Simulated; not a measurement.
# C2OH3, r2SCAN: a self-consistent calculation at fixed positions

Program: an electronic-structure code (development build), plane waves with its own PAW datasets. The system is an isolated atom, molecule or cluster in a periodic box.

## Input

Lengths are in Å, energies in eV and positions fractional. Keys for the starting density, mixing and convergence are left out.

```yaml
crystal:
  lattice:
    - [12.155531, 0.0, 0.0]
    - [0.0, 11.628031, 0.0]
    - [0.0, 0.0, 12.164225]
  atoms:
    - { symbol: C, position: [0.470008746, 0.4969331, 0.432687109] }
    - { symbol: C, position: [0.49627737, 0.436922053, 0.518433848], spin: 1.0 }
    - { symbol: O, position: [0.597964001, 0.451699929, 0.580246922] }
    - { symbol: H, position: [0.402035999, 0.48211055, 0.392449413] }
    - { symbol: H, position: [0.522029833, 0.563077947, 0.403891993] }
    - { symbol: H, position: [0.589027942, 0.535633669, 0.607550587] }
kpoints:
  mp_grid: { grid: [1, 1, 1], shift: [0.0, 0.0, 0.0] }
magnetization:
  spin_polarized: true
scf:
  occupations: { method: fermi_dirac }
hamiltonian:
  pseudopotentials: { kind: paw }
  xc: r2scan
basis:
  ecutwfc: 500
```

## Result

- Free energy: -1115.5917 eV per cell, -185.9320 eV per atom (its zero depends on the PAW datasets)
- Energy extrapolated to zero smearing: -1115.5917 eV per cell
- Valence electrons: 17
- k-points at the start of the run: 1
- Spin: collinear
- Total spin moment of the cell: about 1.0 μB

Electrons near each atom are the smooth valence density's integral over a sphere (radii in Å: C 1.06, O 0.95, H 0.66). The spheres may overlap, only waves up to 11 Å⁻¹ are summed, and the values aren't ionic charges. The spin moments are the program's own, from other spheres that don't overlap.

| Atom | Electrons | Spin moment, μB |
|---|---|---|
| C 1 | 4.84 | -0.01 |
| C 2 | 4.30 | 0.28 |
| O 3 | 5.83 | 0.06 |
| H 4 | 1.02 | 0.01 |
| H 5 | 0.90 | 0.02 |
| H 6 | 0.89 | 0.01 |

Long-wave Fourier components of the smooth valence density, as its integral over the cell times exp(-iG·r), in electrons:

| h k l | d, Å | Re | Im |
|---|---|---|---|
| 0 0 1 | 12.164 | -14.8 | 1.16 |
| 1 0 0 | 12.155 | -15.0 | 2.69 |
| 0 1 0 | 11.628 | -15.8 | -3.02 |
| 1 0 1 | 8.598 | 10.7 | -2.94 |
| 1 0 -1 | 8.598 | 15.6 | -1.60 |
| 0 1 1 | 8.405 | 14.8 | 1.72 |
| 0 1 -1 | 8.405 | 12.7 | 3.75 |
| 1 1 0 | 8.403 | 14.8 | 0.12 |
| 1 -1 0 | 8.403 | 13.1 | -5.08 |
| 1 1 1 | 6.913 | -11.5 | 0.79 |
| 1 1 -1 | 6.913 | -14.3 | -1.35 |
| 1 -1 1 | 6.913 | -8.29 | 4.51 |
| 1 -1 -1 | 6.913 | -14.6 | 4.41 |
| 0 0 2 | 6.082 | 9.41 | -1.99 |

This state isn't known to be the ground state.
